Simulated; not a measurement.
# Yb4In4, PBE: a self-consistent calculation at fixed positions

Program: an electronic-structure code (development build), plane waves with its own PAW datasets. The cell is strained, with displaced atoms. It was generated, and needn't be a real material.

## Input

Lengths are in Å, energies in eV and positions fractional. Keys for the starting density, mixing and convergence are left out.

```yaml
crystal:
  lattice:
    - [3.723565, 0.005301, -3.72023]
    - [-0.000303, 7.496474, -0.010905]
    - [3.751316, -0.005604, 3.747981]
  atoms:
    - { symbol: Yb, position: [8.9e-05, 0.248053, 0.494101] }
    - { symbol: Yb, position: [0.97343, 0.743992, 0.484565] }
    - { symbol: Yb, position: [0.468415, 0.243769, 0.975109] }
    - { symbol: Yb, position: [0.474152, 0.750076, 0.997631] }
    - { symbol: In, position: [0.992563, 0.9796, 0.999292] }
    - { symbol: In, position: [0.957246, 0.517214, 0.993689] }
    - { symbol: In, position: [0.482386, 0.992939, 0.509325] }
    - { symbol: In, position: [0.490913, 0.497011, 0.512832] }
kpoints:
  mp_grid: { grid: [4, 3, 4], shift: [0.5, 0.5, 0.0] }
magnetization:
  spin_polarized: false
scf:
  occupations: { method: fermi_dirac }
  lower_state_search: "off"
hamiltonian:
  pseudopotentials: { kind: paw }
  xc: pbe
basis:
  ecutwfc: 420
```

## Result

- Free energy: -77575.1184 eV per cell, -9696.8898 eV per atom (its zero depends on the PAW datasets)
- Energy extrapolated to zero smearing: -77574.9254 eV per cell
- Valence electrons: 148
- k-points at the start of the run: 24
- Spin: not polarised

Electrons near each atom are the smooth valence density's integral over a sphere (radii in Å: Yb 1.40, In 1.40). The spheres may overlap, only waves up to 11 Å⁻¹ are summed, and the values aren't ionic charges.

| Atom | Electrons |
|---|---|
| Yb 1 | 22.03 |
| Yb 2 | 22.08 |
| Yb 3 | 22.04 |
| Yb 4 | 22.08 |
| In 5 | 11.55 |
| In 6 | 11.54 |
| In 7 | 11.54 |
| In 8 | 11.54 |

Long-wave Fourier components of the smooth valence density, as the integral over the cell of the density times exp(-iG·r), in electrons:

| h k l | d, Å | Re | Im |
|---|---|---|---|
| 0 1 0 | 7.497 | 0.28 | 3.09 |
| 0 0 1 | 5.303 | -0.10 | 2.73 |
| 1 0 0 | 5.263 | 0.07 | -2.47 |
| 0 1 -1 | 4.333 | -2.64 | 2.77 |
| 0 1 1 | 4.325 | 5.12 | 2.02 |
| 1 1 0 | 4.312 | -5.14 | -1.33 |
| 1 -1 0 | 4.304 | 3.37 | -4.50 |
| 0 2 0 | 3.748 | -38.1 | -1.78 |
| 1 0 1 | 3.737 | -35.9 | -11.7 |
| 1 0 -1 | 3.734 | -37.7 | 1.13 |
| 1 1 -1 | 3.346 | 3.33 | 1.07 |
| 1 -1 1 | 3.345 | -0.48 | -3.42 |
| 1 1 1 | 3.345 | 0.70 | 0.34 |
| 1 -1 -1 | 3.338 | -3.53 | -3.57 |

This state isn't known to be the ground state.
